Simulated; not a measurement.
# V2Fe4O8, a composed functional +U: a self-consistent calculation at fixed positions

Program: an electronic-structure code (development build), plane waves with its own PAW datasets. The cell is a known structure type with other elements put in, at an estimated volume. It was generated, and needn't be a real material.

## Input

Lengths are in Å, energies in eV and positions fractional. Keys for the starting density, mixing and convergence are left out.

```yaml
crystal:
  lattice:
    - [0.0, 4.15001162, 4.15001162]
    - [4.15001162, 0.0, 4.15001162]
    - [4.15001162, 4.15001162, 0.0]
  atoms:
    - { symbol: V, position: [0.125, 0.125, 0.125] }
    - { symbol: V, position: [0.875, 0.875, 0.875] }
    - { symbol: Fe, position: [0.5, 0.5, 0.5] }
    - { symbol: Fe, position: [0.0, 0.5, 0.5] }
    - { symbol: Fe, position: [0.5, 0.5, 0.0] }
    - { symbol: Fe, position: [0.5, 0.0, 0.5] }
    - { symbol: O, position: [0.2665, 0.2665, 0.2665] }
    - { symbol: O, position: [0.2995, 0.7335, 0.7335] }
    - { symbol: O, position: [0.2665, 0.2665, 0.7005] }
    - { symbol: O, position: [0.7335, 0.2995, 0.7335] }
    - { symbol: O, position: [0.7005, 0.2665, 0.2665] }
    - { symbol: O, position: [0.7335, 0.7335, 0.7335] }
    - { symbol: O, position: [0.2665, 0.7005, 0.2665] }
    - { symbol: O, position: [0.7335, 0.7335, 0.2995] }
kpoints:
  mp_grid: { grid: [4, 4, 4], shift: [0.0, 0.0, 0.0] }
magnetization:
  spin_polarized: false
scf:
  occupations: { method: fermi_dirac, width: 0.0701 }
  lower_state_search: "off"
hamiltonian:
  pseudopotentials: { kind: paw }
  xc:
    exchange: { pbe: { weight: 1.0, kappa: 0.95, mu: 0.2504 } }
    correlation: pbe
  hubbard:
    projectors: all-electron-ortho-atomic
    sites:
      - { species: Fe, l: d, u_eff: 1.83 }
      - { species: V, l: d, u_eff: 6.28 }
basis:
  ecutwfc: 420
```

## Result

- Free energy: -28363.4735 eV per cell, -2025.9624 eV per atom (its zero depends on the PAW datasets)
- Energy extrapolated to zero smearing: -28363.2756 eV per cell
- Valence electrons: 138
- k-points at the start of the run: 8
- Spin: not polarised

Electrons near each atom are the smooth valence density's integral over a sphere (radii in Å: V 1.40, Fe 1.40, O 0.95). The spheres may overlap, only waves up to 11 Å⁻¹ are summed, and the values aren't ionic charges.

| Atom | Electrons |
|---|---|
| V 1 | 12.20 |
| V 2 | 12.20 |
| Fe 3 | 16.72 |
| Fe 4 | 16.72 |
| Fe 5 | 16.72 |
| Fe 6 | 16.72 |
| O 7 | 5.76 |
| O 8 | 5.76 |
| O 9 | 5.76 |
| O 10 | 5.76 |
| O 11 | 5.76 |
| O 12 | 5.76 |
| O 13 | 5.76 |
| O 14 | 5.76 |

Eigenvalues of the Hubbard occupation matrices (for one spin):

- V 1 3d: 0.11 0.11 0.11 0.68 0.68
- V 2 3d: 0.11 0.11 0.11 0.68 0.68
- Fe 3 3d: 0.29 0.29 0.85 0.85 0.96
- Fe 4 3d: 0.29 0.29 0.85 0.85 0.96
- Fe 5 3d: 0.29 0.29 0.85 0.85 0.96
- Fe 6 3d: 0.29 0.29 0.85 0.85 0.96

Long-wave Fourier components of the smooth valence density, as its integral over the cell times exp(-iG·r), in electrons:

| h k l | d, Å | Re | Im |
|---|---|---|---|
| 0 0 1 | 4.792 | -19.3 | 0.00 |
| 0 1 0 | 4.792 | -19.3 | 0.00 |
| 1 0 0 | 4.792 | -19.3 | 0.00 |
| 1 1 1 | 4.792 | 19.3 | 0.00 |
| 1 2 1 | 2.934 | -17.7 | 0.00 |
| 2 1 1 | 2.934 | -17.7 | 0.00 |
| 0 1 -1 | 2.934 | 17.7 | 0.00 |
| 1 0 -1 | 2.934 | 17.7 | 0.00 |
| 1 1 2 | 2.934 | -17.7 | 0.00 |
| 1 -1 0 | 2.934 | 17.7 | 0.00 |
| 0 1 2 | 2.503 | -29.0 | 0.00 |
| 0 2 1 | 2.503 | -29.0 | 0.00 |
| 1 0 2 | 2.503 | -29.0 | 0.00 |
| 1 1 -1 | 2.503 | 29.0 | 0.00 |

A later search on this cell and these settings reached a lower state, so the state above isn't the ground state.
